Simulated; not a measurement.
# H2Hf, PBE: a self-consistent calculation at fixed positions

Program: an electronic-structure code (development build), plane waves with its own PAW datasets. The cell is strained, with displaced atoms. It was generated, and needn't be a real material.

## Input

Lengths are in Å, energies in eV and positions fractional. Keys for the starting density, mixing and convergence are left out.

```yaml
crystal:
  lattice:
    - [-1.819326, 1.752084, 2.224723]
    - [1.662498, -1.771456, 2.115099]
    - [1.718703, 1.670833, -2.240173]
  atoms:
    - { symbol: H, position: [0.737707, 0.249765, 0.464149] }
    - { symbol: H, position: [0.259892, 0.758855, 0.489364] }
    - { symbol: Hf, position: [0.998769, 0.998521, 0.987301] }
kpoints:
  mp_grid: { grid: [7, 7, 8], shift: [0.0, 0.0, 0.0] }
magnetization:
  spin_polarized: false
scf:
  occupations: { method: fermi_dirac }
  lower_state_search: "off"
hamiltonian:
  pseudopotentials: { kind: paw }
  xc: pbe
basis:
  ecutwfc: 420
```

## Result

- Free energy: -15754.4446 eV per cell, -5251.4815 eV per atom (its zero depends on the PAW datasets)
- Energy extrapolated to zero smearing: -15754.4354 eV per cell
- Valence electrons: 28
- k-points at the start of the run: 197
- Spin: not polarised

Electrons near each atom are the smooth valence density's integral over a sphere (radii in Å: H 0.66, Hf 1.40). The spheres may overlap, only waves up to 11 Å⁻¹ are summed, and the values aren't ionic charges.

| Atom | Electrons |
|---|---|
| H 1 | 0.76 |
| H 2 | 0.76 |
| Hf 3 | 24.25 |

Long-wave Fourier components of the smooth valence density, as its integral over the cell times exp(-iG·r), in electrons:

| h k l | d, Å | Re | Im |
|---|---|---|---|
| 1 0 -1 | 2.760 | 16.3 | -1.18 |
| 0 1 -1 | 2.699 | 16.1 | -1.14 |
| 1 0 0 | 2.667 | 15.8 | 0.12 |
| 0 1 0 | 2.570 | 15.5 | 0.14 |
| 1 -1 0 | 2.475 | 13.9 | -0.07 |
| 0 0 1 | 2.331 | 13.1 | 0.97 |
| 1 1 -1 | 2.165 | 12.2 | -0.66 |
| 1 -1 1 | 1.709 | 10.5 | 0.90 |
| 1 -1 -1 | 1.685 | 10.3 | -0.86 |
| 2 0 -1 | 1.667 | 10.1 | -0.70 |
| 1 1 -2 | 1.636 | 9.76 | -1.52 |
| 0 2 -1 | 1.594 | 9.40 | -0.67 |
| 1 1 0 | 1.542 | 8.89 | 0.13 |
| 2 -1 -1 | 1.488 | 7.67 | -0.57 |

This state isn't known to be the ground state.
